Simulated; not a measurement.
# Se2CaLi4, PBE: a self-consistent calculation at fixed positions

Program: an electronic-structure code (development build), plane waves with its own PAW datasets. The cell is a known structure type with other elements put in, then strained and with its atoms displaced. It was generated, and needn't be a real material.

## Input

Lengths are in Å, energies in eV and positions fractional. Keys for the starting density, mixing and convergence are left out.

```yaml
crystal:
  lattice:
    - [5.03879, 0.044281, -0.009985]
    - [-2.481047, 4.212379, 0.163316]
    - [-2.520282, 1.639659, 6.851982]
  atoms:
    - { symbol: Se, position: [0.424821, 0.621514, 0.222067] }
    - { symbol: Se, position: [0.281934, 0.777922, 0.791127] }
    - { symbol: Ca, position: [0.113792, 0.885911, 0.393785] }
    - { symbol: Li, position: [0.842702, 0.160957, 0.509944] }
    - { symbol: Li, position: [0.724013, 0.319329, 0.09187] }
    - { symbol: Li, position: [0.032315, 0.036981, 0.008505] }
    - { symbol: Li, position: [0.567181, 0.476915, 0.62038] }
kpoints:
  mp_grid: { grid: [4, 5, 3], shift: [0.0, 0.5, 0.5] }
magnetization:
  spin_polarized: false
scf:
  occupations: { method: fermi_dirac }
  lower_state_search: "off"
hamiltonian:
  pseudopotentials: { kind: paw }
  xc: pbe
basis:
  ecutwfc: 420
```

## Result

- Free energy: -13576.9759 eV per cell, -1939.5680 eV per atom (its zero depends on the PAW datasets)
- Energy extrapolated to zero smearing: -13576.9220 eV per cell
- Valence electrons: 54
- k-points at the start of the run: 31
- Spin: not polarised

Electrons near each atom are the smooth valence density's integral over a sphere (radii in Å: Se 1.40, Ca 1.40, Li 1.40). The spheres may overlap, only waves up to 11 Å⁻¹ are summed, and the values aren't ionic charges.

| Atom | Electrons |
|---|---|
| Se 1 | 14.93 |
| Se 2 | 14.92 |
| Ca 3 | 8.60 |
| Li 4 | 2.54 |
| Li 5 | 2.48 |
| Li 6 | 2.46 |
| Li 7 | 2.57 |

Long-wave Fourier components of the smooth valence density, as its integral over the cell times exp(-iG·r), in electrons:

| h k l | d, Å | Re | Im |
|---|---|---|---|
| 0 0 1 | 6.780 | -0.21 | -5.20 |
| 1 0 0 | 4.295 | -7.89 | -19.1 |
| 1 -1 -1 | 4.237 | -10.6 | 21.1 |
| 0 1 0 | 4.077 | -1.60 | 21.6 |
| 0 1 1 | 4.009 | -4.88 | 8.15 |
| 1 0 -1 | 3.961 | -8.70 | -6.01 |
| 1 -1 0 | 3.897 | -6.31 | 5.15 |
| 0 0 2 | 3.390 | -15.2 | 3.60 |
| 1 0 1 | 3.368 | -0.34 | 2.39 |
| 1 -1 -2 | 3.350 | -0.30 | -4.19 |
| 0 1 -1 | 3.137 | -1.42 | -5.20 |
| 0 1 2 | 3.046 | 0.74 | -8.31 |
| 1 0 -2 | 2.926 | 4.79 | 6.86 |
| 1 -1 1 | 2.893 | 3.81 | -8.10 |

This state isn't known to be the ground state.
